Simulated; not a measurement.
# Sb4, r2SCAN: a self-consistent calculation at fixed positions

Program: an electronic-structure code (development build), plane waves with its own PAW datasets. The cell is a slab in vacuum. It was generated, and needn't be a real material.

## Input

Lengths are in Å, energies in eV and positions fractional. Keys for the starting density, mixing and convergence are left out.

```yaml
crystal:
  lattice:
    - [4.146446, 0.0, 0.0]
    - [2.179077, -3.447533, 0.0]
    - [0.0, 0.0, 14.871546]
  atoms:
    - { symbol: Sb, position: [0.006728, 0.966506, 0.174079] }
    - { symbol: Sb, position: [0.75348, 0.668657, 0.437516] }
    - { symbol: Sb, position: [0.729934, 0.647262, 0.085128] }
    - { symbol: Sb, position: [0.379134, 0.357378, 0.338477] }
kpoints:
  mp_grid: { grid: [5, 5, 1], shift: [0.5, 0.0, 0.0] }
magnetization:
  spin_polarized: false
scf:
  occupations: { method: fermi_dirac, width: 0.0176 }
  lower_state_search: "off"
hamiltonian:
  pseudopotentials: { kind: paw }
  xc: r2scan
basis:
  ecutwfc: 500
```

## Result

- Free energy: -25995.1513 eV per cell, -6498.7878 eV per atom (its zero depends on the PAW datasets)
- Energy extrapolated to zero smearing: -25995.1499 eV per cell
- Valence electrons: 60
- k-points at the start of the run: 13
- Spin: not polarised

Electrons near each atom are the smooth valence density's integral over a sphere (radii in Å: Sb 1.40). The spheres may overlap, only waves up to 11 Å⁻¹ are summed, and the values aren't ionic charges.

| Atom | Electrons |
|---|---|
| Sb 1 | 13.27 |
| Sb 2 | 13.17 |
| Sb 3 | 13.26 |
| Sb 4 | 13.18 |

Long-wave Fourier components of the smooth valence density, as its integral over the cell times exp(-iG·r), in electrons:

| h k l | d, Å | Re | Im |
|---|---|---|---|
| 0 0 1 | 14.871 | -1.92 | -38.4 |
| 0 0 2 | 7.436 | 2.24 | -1.19 |
| 0 0 3 | 4.957 | -4.90 | -22.4 |
| 0 0 4 | 3.718 | -15.2 | 3.17 |
| 1 1 0 | 3.601 | -7.14 | -0.14 |
| 1 0 0 | 3.505 | 1.66 | 12.7 |
| 1 1 1 | 3.500 | 11.5 | -7.19 |
| 1 1 -1 | 3.500 | 2.39 | -5.15 |
| 0 1 0 | 3.447 | -7.30 | 10.9 |
| 1 0 1 | 3.412 | 9.62 | 0.57 |
| 1 0 -1 | 3.412 | 4.40 | 4.78 |
| 0 1 1 | 3.358 | 9.46 | 5.29 |
| 0 1 -1 | 3.358 | 4.36 | 2.30 |
| 1 1 2 | 3.241 | -24.0 | -19.7 |

This state isn't known to be the ground state.
